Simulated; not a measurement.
# N7V2P2, PBE +U: a self-consistent calculation at fixed positions

Program: an electronic-structure code (development build), plane waves with its own PAW datasets. The cell is a crystal's, with a point defect. It was generated, and needn't be a real material.

## Input

Lengths are in Å, energies in eV and positions fractional. Keys for the starting density, mixing and convergence are left out.

```yaml
crystal:
  lattice:
    - [2.570899, 3.781897, 0.127977]
    - [2.702044, -3.870155, 0.010938]
    - [-0.166878, -0.09462, -6.149208]
  atoms:
    - { symbol: "N", position: [0.239139, 0.755674, 0.943698] }
    - { symbol: "N", position: [0.754247, 0.248056, 0.447689] }
    - { symbol: "N", position: [0.740185, 0.240252, 0.051847] }
    - { symbol: "N", position: [0.24248, 0.752826, 0.539902] }
    - { symbol: V, position: [0.992578, 0.990746, 0.003779], spin: 0.6 }
    - { symbol: V, position: [0.998032, 0.98784, 0.505379], spin: 0.6 }
    - { symbol: "N", position: [0.699785, 0.768693, 0.753109] }
    - { symbol: "N", position: [0.766731, 0.703172, 0.252424] }
    - { symbol: "N", position: [0.234864, 0.285293, 0.752345] }
    - { symbol: P, position: [0.354006, 0.650289, 0.746062] }
    - { symbol: P, position: [0.655485, 0.35067, 0.242263] }
kpoints:
  mp_grid: { grid: [4, 4, 3], shift: [0.0, 0.5, 0.0] }
magnetization:
  spin_polarized: true
scf:
  occupations: { method: fermi_dirac }
hamiltonian:
  pseudopotentials: { kind: paw }
  xc: pbe
  hubbard: { projectors: atomic, sites: [{ species: V, l: d, u_eff: 5.57 }] }
basis:
  ecutwfc: 420
```

## Result

- Free energy: -10005.4566 eV per cell, -909.5870 eV per atom (its zero depends on the PAW datasets)
- Energy extrapolated to zero smearing: -10005.3796 eV per cell
- Valence electrons: 71
- k-points at the start of the run: 24
- Spin: collinear
- Total spin moment of the cell: about -0.2 μB

Electrons near each atom are the smooth valence density's integral over a sphere (radii in Å: N 1.02, V 1.40, P 1.39). The spheres may overlap, only waves up to 11 Å⁻¹ are summed, and the values aren't ionic charges. The spin moments are the program's own, from other spheres that don't overlap.

| Atom | Electrons | Spin moment, μB |
|---|---|---|
| N 1 | 5.13 | -0.41 |
| N 2 | 5.15 | -0.35 |
| N 3 | 5.26 | -0.26 |
| N 4 | 5.19 | -0.38 |
| V 5 | 12.73 | 1.30 |
| V 6 | 12.84 | 1.08 |
| N 7 | 5.22 | -0.29 |
| N 8 | 5.11 | -0.28 |
| N 9 | 5.02 | -0.31 |
| P 10 | 9.47 | 0.00 |
| P 11 | 8.56 | 0.00 |

Long-wave Fourier components of the smooth valence density, as its integral over the cell times exp(-iG·r), in electrons:

| h k l | d, Å | Re | Im |
|---|---|---|---|
| 0 0 1 | 6.140 | 0.08 | 4.61 |
| 0 1 0 | 4.409 | 15.7 | 5.64 |
| 1 0 0 | 4.267 | 16.6 | 4.87 |
| 1 -1 0 | 3.823 | 12.3 | 0.17 |
| 0 1 -1 | 3.628 | 5.00 | -1.33 |
| 1 0 -1 | 3.610 | -12.9 | 1.64 |
| 0 1 1 | 3.537 | -4.36 | 0.36 |
| 1 0 1 | 3.407 | 11.7 | -0.49 |
| 1 -1 -1 | 3.293 | 7.70 | -3.85 |
| 1 -1 1 | 3.200 | -6.98 | 4.02 |
| 0 0 2 | 3.070 | 14.1 | -0.28 |
| 1 1 0 | 2.632 | 20.6 | 1.13 |
| 1 0 -2 | 2.568 | 16.1 | -2.13 |
| 0 1 -2 | 2.552 | 17.9 | -1.00 |

This state isn't known to be the ground state.
